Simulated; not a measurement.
# B2Lu, a composed functional: a self-consistent calculation at fixed positions

Program: an electronic-structure code (development build), plane waves with its own PAW datasets. The cell is strained, with displaced atoms. It was generated, and needn't be a real material.

## Input

Lengths are in Å, energies in eV and positions fractional. Keys for the starting density, mixing and convergence are left out.

```yaml
crystal:
  lattice:
    - [3.277588, -0.012012, 0.01124]
    - [-1.649197, 2.831012, -0.037489]
    - [0.012841, -0.042038, 3.823884]
  atoms:
    - { symbol: B, position: [0.330424, 0.676801, 0.501815] }
    - { symbol: B, position: [0.706103, 0.350885, 0.508487] }
    - { symbol: Lu, position: [0.002216, 0.010479, 0.00364] }
kpoints:
  mp_grid: { grid: [6, 6, 5], shift: [0.0, 0.5, 0.5] }
magnetization:
  spin_polarized: false
scf:
  occupations: { method: fermi_dirac }
  lower_state_search: "off"
hamiltonian:
  pseudopotentials: { kind: paw }
  xc: { exchange: slater, correlation: pbe }
basis:
  ecutwfc: 420
```

## Result

- Free energy: -14704.3122 eV per cell, -4901.4374 eV per atom (its zero depends on the PAW datasets)
- Energy extrapolated to zero smearing: -14704.2924 eV per cell
- Valence electrons: 31
- k-points at the start of the run: 90
- Spin: not polarised

Electrons near each atom are the smooth valence density's integral over a sphere (radii in Å: B 1.15, Lu 1.40). The spheres may overlap, only waves up to 11 Å⁻¹ are summed, and the values aren't ionic charges.

| Atom | Electrons |
|---|---|
| B 1 | 2.92 |
| B 2 | 2.93 |
| Lu 3 | 23.15 |

Long-wave Fourier components of the smooth valence density, as the integral over the cell of the density times exp(-iG·r), in electrons:

| h k l | d, Å | Re | Im |
|---|---|---|---|
| 0 0 1 | 3.823 | 15.7 | -0.32 |
| 1 -1 0 | 2.844 | 15.1 | 0.91 |
| 1 0 0 | 2.826 | 15.7 | -0.12 |
| 0 1 0 | 2.824 | 15.2 | -0.98 |
| 1 -1 1 | 2.300 | 15.2 | 0.35 |
| 0 1 -1 | 2.296 | 15.0 | -0.65 |
| 1 0 -1 | 2.278 | 14.7 | 0.08 |
| 1 0 1 | 2.267 | 14.5 | -0.59 |
| 1 -1 -1 | 2.263 | 14.9 | 1.05 |
| 0 1 1 | 2.248 | 14.7 | -1.33 |
| 0 0 2 | 1.912 | 12.6 | -0.59 |
| 2 -1 0 | 1.639 | 9.96 | 0.34 |
| 1 -2 0 | 1.638 | 9.95 | 1.16 |
| 1 1 0 | 1.628 | 9.80 | -0.80 |

This state isn't known to be the ground state.
